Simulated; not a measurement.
# Pt4P8, r2SCAN: a self-consistent calculation at fixed positions

Program: an electronic-structure code (development build), plane waves with its own PAW datasets. The cell is a slab in vacuum. It was generated, and needn't be a real material.

## Input

Lengths are in Å, energies in eV and positions fractional. Keys for the starting density, mixing and convergence are left out.

```yaml
crystal:
  lattice:
    - [5.800054, 0.0, 0.0]
    - [0.065579, -5.736313, 0.0]
    - [0.0, 0.0, 18.501291]
  atoms:
    - { symbol: Pt, position: [0.003171, 0.986115, 0.140797] }
    - { symbol: Pt, position: [0.045877, 0.486497, 0.309639] }
    - { symbol: Pt, position: [0.526908, 0.506422, 0.137212] }
    - { symbol: Pt, position: [0.550007, 0.00147, 0.287313] }
    - { symbol: P, position: [0.366863, 0.339533, 0.260111] }
    - { symbol: P, position: [0.629344, 0.106734, 0.10161] }
    - { symbol: P, position: [0.113551, 0.853082, 0.022407] }
    - { symbol: P, position: [0.908404, 0.578706, 0.180096] }
    - { symbol: P, position: [0.642482, 0.626674, 0.025419] }
    - { symbol: P, position: [0.418255, 0.901131, 0.168322] }
    - { symbol: P, position: [0.901867, 0.104174, 0.260185] }
    - { symbol: P, position: [0.134002, 0.356933, 0.100449] }
kpoints:
  mp_grid: { grid: [3, 3, 1], shift: [0.5, 0.0, 0.0] }
magnetization:
  spin_polarized: false
scf:
  occupations: { method: fermi_dirac }
  lower_state_search: "off"
hamiltonian:
  pseudopotentials: { kind: paw }
  xc: r2scan
basis:
  ecutwfc: 500
```

## Result

- Free energy: -56215.8360 eV per cell, -4684.6530 eV per atom (its zero depends on the PAW datasets)
- Energy extrapolated to zero smearing: -56215.7243 eV per cell
- Valence electrons: 112
- k-points at the start of the run: 5
- Spin: not polarised

Electrons near each atom are the smooth valence density's integral over a sphere (radii in Å: Pt 1.40, P 1.39). The spheres may overlap, only waves up to 11 Å⁻¹ are summed, and the values aren't ionic charges.

| Atom | Electrons |
|---|---|
| Pt 1 | 17.33 |
| Pt 2 | 16.92 |
| Pt 3 | 17.29 |
| Pt 4 | 17.17 |
| P 5 | 4.72 |
| P 6 | 4.75 |
| P 7 | 4.02 |
| P 8 | 4.55 |
| P 9 | 4.11 |
| P 10 | 4.87 |
| P 11 | 4.71 |
| P 12 | 4.45 |

Long-wave Fourier components of the smooth valence density, as the integral over the cell of the density times exp(-iG·r), in electrons:

| h k l | d, Å | Re | Im |
|---|---|---|---|
| 0 0 1 | 18.501 | 33.5 | -86.4 |
| 0 0 2 | 9.251 | -36.3 | -31.4 |
| 0 0 3 | 6.167 | -4.63 | 1.28 |
| 1 0 0 | 5.800 | 1.19 | 2.63 |
| 0 1 0 | 5.736 | 1.00 | -0.58 |
| 1 0 1 | 5.534 | 0.03 | 1.97 |
| 1 0 -1 | 5.534 | -3.96 | 2.76 |
| 0 1 1 | 5.479 | -2.04 | 3.45 |
| 0 1 -1 | 5.479 | 5.80 | 6.97 |
| 1 0 2 | 4.914 | 4.36 | 2.84 |
| 1 0 -2 | 4.914 | -2.11 | -4.39 |
| 0 1 2 | 4.875 | -0.19 | 3.43 |
| 0 1 -2 | 4.875 | -6.85 | 10.4 |
| 0 0 4 | 4.625 | -13.2 | -18.8 |

This state isn't known to be the ground state.
